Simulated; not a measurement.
# ScAu, a composed functional: a self-consistent calculation at fixed positions

Program: an electronic-structure code (development build), plane waves with its own PAW datasets. The cell is a known structure type with other elements put in, then strained and with its atoms displaced. It was generated, and needn't be a real material.

## Input

Lengths are in Å, energies in eV and positions fractional. Keys for the starting density, mixing and convergence are left out.

```yaml
crystal:
  lattice:
    - [3.432761, -0.011743, 0.003516]
    - [-0.011743, 3.424358, 0.000474]
    - [0.003516, 0.000474, 3.437128]
  atoms:
    - { symbol: Sc, position: [0.515537, 0.476915, 0.440568] }
    - { symbol: Au, position: [0.015158, 0.977683, 0.987601] }
kpoints:
  mp_grid: { grid: [5, 5, 5], shift: [0.0, 0.5, 0.0] }
magnetization:
  spin_polarized: false
scf:
  occupations: { method: fermi_dirac }
  lower_state_search: "off"
hamiltonian:
  pseudopotentials: { kind: paw }
  xc: { exchange: { rpbe: 0.28, b88: 0.72 }, correlation: lyp }
basis:
  ecutwfc: 420
```

## Result

- Free energy: -15311.7684 eV per cell, -7655.8842 eV per atom (its zero depends on the PAW datasets)
- Energy extrapolated to zero smearing: -15311.7437 eV per cell
- Valence electrons: 30
- k-points at the start of the run: 63
- Spin: not polarised

Electrons near each atom are the smooth valence density's integral over a sphere (radii in Å: Sc 1.40, Au 1.40). The spheres may overlap, only waves up to 11 Å⁻¹ are summed, and the values aren't ionic charges.

| Atom | Electrons |
|---|---|
| Sc 1 | 9.48 |
| Au 2 | 17.94 |

Long-wave Fourier components of the smooth valence density, as its integral over the cell times exp(-iG·r), in electrons:

| h k l | d, Å | Re | Im |
|---|---|---|---|
| 0 0 1 | 3.437 | 6.53 | -1.57 |
| 1 0 0 | 3.433 | 6.05 | -0.56 |
| 0 1 0 | 3.424 | 6.03 | 0.82 |
| 1 -1 0 | 2.433 | 14.1 | -3.42 |
| 1 0 1 | 2.431 | 14.3 | 1.24 |
| 1 0 -1 | 2.426 | 13.7 | -3.93 |
| 0 1 1 | 2.426 | 13.6 | 4.56 |
| 0 1 -1 | 2.425 | 14.3 | -0.58 |
| 1 1 0 | 2.416 | 14.4 | 0.66 |
| 1 -1 1 | 1.987 | 2.72 | -1.61 |
| 1 -1 -1 | 1.984 | 3.18 | 0.25 |
| 1 1 1 | 1.978 | 3.05 | -0.83 |
| 1 1 -1 | 1.975 | 2.94 | 1.08 |
| 0 0 2 | 1.719 | 7.49 | 2.96 |

This state isn't known to be the ground state.
